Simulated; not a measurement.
# Y4Pd4Pb2, a composed functional: a self-consistent calculation at fixed positions

Program: an electronic-structure code (development build), plane waves with its own PAW datasets. The cell is a slab in vacuum. It was generated, and needn't be a real material.

## Input

Lengths are in Å, energies in eV and positions fractional. Keys for the starting density, mixing and convergence are left out.

```yaml
crystal:
  lattice:
    - [8.541044, 0.0, 0.0]
    - [0.048807, -7.774338, 0.0]
    - [0.0, 0.0, 14.914343]
  atoms:
    - { symbol: "Y", position: [0.519272, 0.209981, 0.19296] }
    - { symbol: "Y", position: [0.073479, 0.311645, 0.086437] }
    - { symbol: "Y", position: [0.211411, 0.839189, 0.122542] }
    - { symbol: "Y", position: [0.811552, 0.684979, 0.019874] }
    - { symbol: Pd, position: [0.748576, 0.384272, 0.144338] }
    - { symbol: Pd, position: [0.350409, 0.110062, 0.013254] }
    - { symbol: Pd, position: [0.988131, 0.650218, 0.200375] }
    - { symbol: Pd, position: [0.572346, 0.83841, 0.091258] }
    - { symbol: Pb, position: [0.881319, 0.997358, 0.161407] }
    - { symbol: Pb, position: [0.459285, 0.49606, 0.051393] }
kpoints:
  mp_grid: { grid: [2, 3, 1], shift: [0.0, 0.5, 0.0] }
magnetization:
  spin_polarized: false
scf:
  occupations: { method: fermi_dirac, width: 0.0732 }
  lower_state_search: "off"
hamiltonian:
  pseudopotentials: { kind: paw }
  xc:
    exchange: { pbe: { weight: 1.0, kappa: 0.891, mu: 0.1485 } }
    correlation: pbesol
basis:
  ecutwfc: 420
```

## Result

- Free energy: -66556.5827 eV per cell, -6655.6583 eV per atom (its zero depends on the PAW datasets)
- Energy extrapolated to zero smearing: -66556.4966 eV per cell
- Valence electrons: 144
- k-points at the start of the run: 4
- Spin: not polarised

Electrons near each atom are the smooth valence density's integral over a sphere (radii in Å: Y 1.40, Pd 1.40, Pb 1.40). The spheres may overlap, only waves up to 11 Å⁻¹ are summed, and the values aren't ionic charges.

| Atom | Electrons |
|---|---|
| Y 1 | 8.87 |
| Y 2 | 8.71 |
| Y 3 | 8.78 |
| Y 4 | 8.84 |
| Pd 5 | 17.26 |
| Pd 6 | 17.09 |
| Pd 7 | 17.16 |
| Pd 8 | 17.19 |
| Pb 9 | 12.07 |
| Pb 10 | 12.04 |

Long-wave Fourier components of the smooth valence density, as its integral over the cell times exp(-iG·r), in electrons:

| h k l | d, Å | Re | Im |
|---|---|---|---|
| 0 0 1 | 14.914 | 99.7 | -81.7 |
| 1 0 0 | 8.541 | -6.42 | 13.9 |
| 0 1 0 | 7.774 | -0.53 | 4.70 |
| 0 0 2 | 7.457 | 17.0 | -89.4 |
| 1 0 1 | 7.412 | 2.03 | -4.97 |
| 1 0 -1 | 7.412 | -32.5 | 12.3 |
| 0 1 1 | 6.894 | 6.98 | 5.29 |
| 0 1 -1 | 6.894 | -2.75 | -1.63 |
| 1 1 0 | 5.767 | -16.7 | -0.97 |
| 1 -1 0 | 5.731 | -1.94 | -26.6 |
| 1 0 2 | 5.617 | -10.9 | -15.0 |
| 1 0 -2 | 5.617 | -44.4 | -16.1 |
| 0 1 2 | 5.382 | 10.3 | -0.86 |
| 0 1 -2 | 5.382 | 1.07 | -4.23 |

This state isn't known to be the ground state.
